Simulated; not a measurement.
# Se3Al2, PBE: a self-consistent calculation at fixed positions

Program: an electronic-structure code (development build), plane waves with its own PAW datasets. The system is an isolated atom, molecule or cluster in a periodic box.

## Input

Lengths are in Å, energies in eV and positions fractional. Keys for the starting density, mixing and convergence are left out.

```yaml
crystal:
  lattice:
    - [16.70404, 0.0, 0.0]
    - [0.0, 16.70404, 0.0]
    - [0.0, 0.0, 16.70404]
  atoms:
    - { symbol: Se, position: [0.5, 0.5, 0.5] }
    - { symbol: Al, position: [0.580994013, 0.594780228, 0.42736877] }
    - { symbol: Al, position: [0.580994013, 0.422452541, 0.589492051] }
    - { symbol: Se, position: [0.661988026, 0.344905081, 0.5] }
    - { symbol: Se, position: [0.503446554, 0.341458527, 0.678984101] }
kpoints:
  mp_grid: { grid: [1, 1, 1], shift: [0.0, 0.0, 0.0] }
magnetization:
  spin_polarized: false
scf:
  occupations: { method: fermi_dirac }
  lower_state_search: "off"
hamiltonian:
  pseudopotentials: { kind: paw }
  xc: pbe
basis:
  ecutwfc: 420
```

## Result

- Free energy: -17479.5101 eV per cell, -3495.9020 eV per atom (its zero depends on the PAW datasets)
- Energy extrapolated to zero smearing: -17479.3317 eV per cell
- Valence electrons: 54
- k-points at the start of the run: 1
- Spin: not polarised

Electrons near each atom are the smooth valence density's integral over a sphere (radii in Å: Se 1.40, Al 1.40). The spheres may overlap, only waves up to 11 Å⁻¹ are summed, and the values aren't ionic charges.

| Atom | Electrons |
|---|---|
| Se 1 | 15.00 |
| Al 2 | 1.69 |
| Al 3 | 2.05 |
| Se 4 | 14.75 |
| Se 5 | 14.74 |

Long-wave Fourier components of the smooth valence density, as its integral over the cell times exp(-iG·r), in electrons:

| h k l | d, Å | Re | Im |
|---|---|---|---|
| 0 0 1 | 16.704 | -43.2 | 14.6 |
| 0 1 0 | 16.704 | -37.9 | -26.3 |
| 1 0 0 | 16.704 | -44.7 | 16.4 |
| 0 1 1 | 11.812 | 44.9 | 10.5 |
| 0 1 -1 | 11.812 | 18.7 | 26.3 |
| 1 0 1 | 11.812 | 34.0 | -29.9 |
| 1 0 -1 | 11.812 | 34.8 | -1.26 |
| 1 1 0 | 11.812 | 43.7 | 10.1 |
| 1 -1 0 | 11.812 | 21.3 | -29.4 |
| 1 1 1 | 9.644 | -49.9 | 5.70 |
| 1 1 -1 | 9.644 | -25.0 | -11.6 |
| 1 -1 1 | 9.644 | -2.88 | 28.1 |
| 1 -1 -1 | 9.644 | -28.7 | 14.3 |
| 0 0 2 | 8.352 | 23.2 | -12.0 |

This state isn't known to be the ground state.
